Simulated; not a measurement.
# Si4Ba2, PBE: a self-consistent calculation at fixed positions

Program: an electronic-structure code (development build), plane waves with its own PAW datasets. The cell is a known structure type with other elements put in, then strained and with its atoms displaced. It was generated, and needn't be a real material.

## Input

Lengths are in Å, energies in eV and positions fractional. Keys for the starting density, mixing and convergence are left out.

```yaml
crystal:
  lattice:
    - [-0.006684, 4.625387, -0.033311]
    - [4.689253, -0.006684, 0.026963]
    - [2.299624, 2.36082, -7.14862]
  atoms:
    - { symbol: Si, position: [0.421711, 0.435238, 0.178485] }
    - { symbol: Si, position: [0.168888, 0.678887, 0.660849] }
    - { symbol: Si, position: [0.326568, 0.84019, 0.330071] }
    - { symbol: Si, position: [0.595179, 0.576922, 0.841406] }
    - { symbol: Ba, position: [0.987891, 0.994132, 0.999007] }
    - { symbol: Ba, position: [0.764181, 0.236732, 0.490606] }
kpoints:
  mp_grid: { grid: [4, 4, 3], shift: [0.0, 0.5, 0.0] }
magnetization:
  spin_polarized: false
scf:
  occupations: { method: fermi_dirac }
  lower_state_search: "off"
hamiltonian:
  pseudopotentials: { kind: paw }
  xc: pbe
basis:
  ecutwfc: 420
```

## Result

- Free energy: -14444.2802 eV per cell, -2407.3800 eV per atom (its zero depends on the PAW datasets)
- Energy extrapolated to zero smearing: -14444.2442 eV per cell
- Valence electrons: 36
- k-points at the start of the run: 24
- Spin: not polarised

Electrons near each atom are the smooth valence density's integral over a sphere (radii in Å: Si 1.40, Ba 1.40). The spheres may overlap, only waves up to 11 Å⁻¹ are summed, and the values aren't ionic charges.

| Atom | Electrons |
|---|---|
| Si 1 | 3.27 |
| Si 2 | 3.23 |
| Si 3 | 3.29 |
| Si 4 | 3.19 |
| Ba 5 | 7.42 |
| Ba 6 | 7.43 |

Long-wave Fourier components of the smooth valence density, as its integral over the cell times exp(-iG·r), in electrons:

| h k l | d, Å | Re | Im |
|---|---|---|---|
| 0 0 1 | 7.144 | -0.10 | -0.73 |
| 0 1 0 | 4.471 | 2.52 | -1.53 |
| 0 1 1 | 4.440 | 1.23 | 2.55 |
| 1 0 1 | 4.419 | 1.56 | -1.03 |
| 1 0 0 | 4.382 | 2.53 | 2.48 |
| 0 0 2 | 3.572 | 5.69 | 0.72 |
| 0 1 -1 | 3.361 | 3.77 | 4.11 |
| 1 0 2 | 3.342 | 3.92 | 4.44 |
| 0 1 2 | 3.322 | 5.09 | -3.77 |
| 1 -1 0 | 3.297 | 0.05 | 0.59 |
| 1 0 -1 | 3.295 | 3.44 | -3.52 |
| 1 1 1 | 3.288 | -0.07 | -0.12 |
| 1 -1 1 | 3.015 | 9.16 | -0.23 |
| 1 1 2 | 2.990 | 8.58 | 0.62 |

This state isn't known to be the ground state.
